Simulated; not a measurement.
# P4Cu2Ho2, a composed functional: a self-consistent calculation at fixed positions

Program: an electronic-structure code (development build), plane waves with its own PAW datasets. The cell is a known structure type with other elements put in, at an estimated volume. It was generated, and needn't be a real material.

## Input

Lengths are in Å, energies in eV and positions fractional. Keys for the starting density, mixing and convergence are left out.

```yaml
crystal:
  lattice:
    - [3.824674, 0.0, 0.0]
    - [1.912337, -8.736682, 0.0]
    - [0.0, 0.0, -4.158744]
  atoms:
    - { symbol: P, position: [0.942, 0.116, 0.75] }
    - { symbol: P, position: [0.058, 0.884, 0.25] }
    - { symbol: P, position: [0.181, 0.638, 0.75] }
    - { symbol: P, position: [0.819, 0.362, 0.25] }
    - { symbol: Cu, position: [0.062, 0.876, 0.75], spin: 1.0 }
    - { symbol: Cu, position: [0.938, 0.124, 0.25], spin: -1.0 }
    - { symbol: Ho, position: [0.32, 0.36, 0.75], spin: 4.0 }
    - { symbol: Ho, position: [0.68, 0.64, 0.25], spin: -4.0 }
kpoints:
  mp_grid: { grid: [5, 2, 4], shift: [0.5, 0.0, 0.5] }
magnetization:
  spin_polarized: true
scf:
  occupations: { method: fermi_dirac }
hamiltonian:
  pseudopotentials: { kind: paw }
  xc: { exchange: { rpw86: 0.89, slater: 0.11 }, correlation: pbesol }
basis:
  ecutwfc: 420
```

## Result

- Free energy: -39067.1428 eV per cell, -4883.3929 eV per atom (its zero depends on the PAW datasets)
- Energy extrapolated to zero smearing: -39067.0510 eV per cell
- Valence electrons: 100
- k-points at the start of the run: 20 (the crystal's symmetry wasn't imposed)
- Spin: collinear
- Total spin moment of the cell: about 0.0 μB

Electrons near each atom are the smooth valence density's integral over a sphere (radii in Å: P 1.39, Cu 1.40, Ho 1.40). The spheres may overlap, only waves up to 11 Å⁻¹ are summed, and the values aren't ionic charges. The spin moments are the program's own, from other spheres that don't overlap.

| Atom | Electrons | Spin moment, μB |
|---|---|---|
| P 1 | 5.23 | -0.01 |
| P 2 | 5.23 | 0.01 |
| P 3 | 5.05 | 0.01 |
| P 4 | 5.05 | -0.01 |
| Cu 5 | 19.64 | 0.01 |
| Cu 6 | 19.64 | -0.01 |
| Ho 7 | 19.07 | 3.65 |
| Ho 8 | 19.07 | -3.65 |

Long-wave Fourier components of the smooth valence density, as its integral over the cell times exp(-iG·r), in electrons:

| h k l | d, Å | Re | Im |
|---|---|---|---|
| 0 1 0 | 8.737 | 1.83 | 0.00 |
| 0 2 0 | 4.368 | -5.96 | 0.00 |
| 0 1 1 | 3.755 | 0.99 | 0.00 |
| 0 1 -1 | 3.755 | -0.99 | 0.00 |
| 1 0 0 | 3.736 | 23.2 | 0.00 |
| 1 1 0 | 3.736 | 23.2 | 0.00 |
| 1 2 0 | 3.197 | 36.7 | 0.00 |
| 1 -1 0 | 3.197 | 36.7 | 0.00 |
| 0 2 1 | 3.012 | -48.2 | 0.00 |
| 0 2 -1 | 3.012 | 48.2 | 0.00 |
| 0 3 0 | 2.912 | 4.09 | 0.00 |
| 1 0 1 | 2.779 | 35.5 | 0.00 |
| 1 0 -1 | 2.779 | -35.5 | 0.00 |
| 1 1 1 | 2.779 | -35.5 | 0.00 |

This state isn't known to be the ground state. An open f shell has many self-consistent states, and a run often ends in a higher one.
